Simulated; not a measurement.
# Ga4Li2Mn2Sn2O6, PBE: a self-consistent calculation at fixed positions

Program: an electronic-structure code (development build), plane waves with its own PAW datasets. The cell is a stack of two films. It was generated, and needn't be a real material.

## Input

Lengths are in Å, energies in eV and positions fractional. Keys for the starting density, mixing and convergence are left out.

```yaml
crystal:
  lattice:
    - [5.030264, -0.013234, 0.018434]
    - [-2.316995, -4.170696, 0.080038]
    - [0.04101, -0.233836, 10.950246]
  atoms:
    - { symbol: Ga, position: [0.974084, 0.863335, 0.089556] }
    - { symbol: Ga, position: [0.636588, 0.208723, 0.31639] }
    - { symbol: Ga, position: [0.98036, 0.879923, 0.268069] }
    - { symbol: Ga, position: [0.625019, 0.180244, 0.040409] }
    - { symbol: Li, position: [0.336542, 0.534526, 0.177237] }
    - { symbol: Li, position: [0.316267, 0.528891, 0.405409] }
    - { symbol: Mn, position: [0.831505, 0.884201, 0.883703] }
    - { symbol: Mn, position: [0.55961, 0.242104, 0.74093] }
    - { symbol: Sn, position: [0.98175, 0.952259, 0.478877] }
    - { symbol: Sn, position: [0.173833, 0.541189, 0.641652] }
    - { symbol: O, position: [0.320219, 0.297716, 0.571854] }
    - { symbol: O, position: [0.419619, 0.78939, 0.777643] }
    - { symbol: O, position: [0.56311, 0.444855, 0.962092] }
    - { symbol: O, position: [0.81468, 0.187518, 0.522864] }
    - { symbol: O, position: [0.979472, 0.335691, 0.842495] }
    - { symbol: O, position: [0.855283, 0.686516, 0.66381] }
kpoints:
  mp_grid: { grid: [4, 4, 2], shift: [0.0, 0.5, 0.0] }
magnetization:
  spin_polarized: false
scf:
  occupations: { method: fermi_dirac }
  lower_state_search: "off"
hamiltonian:
  pseudopotentials: { kind: paw }
  xc: pbe
basis:
  ecutwfc: 420
```

## Result

- Free energy: -38778.9081 eV per cell, -2423.6818 eV per atom (its zero depends on the PAW datasets)
- Energy extrapolated to zero smearing: -38778.6363 eV per cell
- Valence electrons: 152
- k-points at the start of the run: 16
- Spin: not polarised

Electrons near each atom are the smooth valence density's integral over a sphere (radii in Å: Ga 1.40, Li 1.40, Mn 1.40, Sn 1.40, O 0.95). The spheres may overlap, only waves up to 11 Å⁻¹ are summed, and the values aren't ionic charges.

| Atom | Electrons |
|---|---|
| Ga 1 | 12.48 |
| Ga 2 | 11.80 |
| Ga 3 | 12.67 |
| Ga 4 | 12.77 |
| Li 5 | 2.55 |
| Li 6 | 2.90 |
| Mn 7 | 14.49 |
| Mn 8 | 14.35 |
| Sn 9 | 13.12 |
| Sn 10 | 12.94 |
| O 11 | 5.82 |
| O 12 | 5.63 |
| O 13 | 5.72 |
| O 14 | 5.79 |
| O 15 | 5.51 |
| O 16 | 5.64 |

Long-wave Fourier components of the smooth valence density, as its integral over the cell times exp(-iG·r), in electrons:

| h k l | d, Å | Re | Im |
|---|---|---|---|
| 0 0 1 | 10.943 | -0.53 | 15.3 |
| 0 0 2 | 5.471 | -3.74 | -2.27 |
| 1 0 0 | 4.402 | 13.3 | 26.4 |
| 1 -1 0 | 4.213 | 9.26 | -15.7 |
| 0 1 0 | 4.174 | 19.3 | -8.12 |
| 1 0 1 | 4.123 | -5.09 | 6.77 |
| 1 0 -1 | 4.046 | -12.0 | 27.6 |
| 0 1 1 | 3.956 | 9.99 | -11.7 |
| 1 -1 -1 | 3.954 | 14.3 | 0.13 |
| 1 -1 1 | 3.909 | -9.58 | -15.2 |
| 0 1 -1 | 3.846 | 3.32 | 23.9 |
| 0 0 3 | 3.647 | 8.06 | 0.02 |
| 1 0 2 | 3.476 | -7.85 | 0.46 |
| 0 1 2 | 3.389 | 8.83 | 8.23 |

This state isn't known to be the ground state.
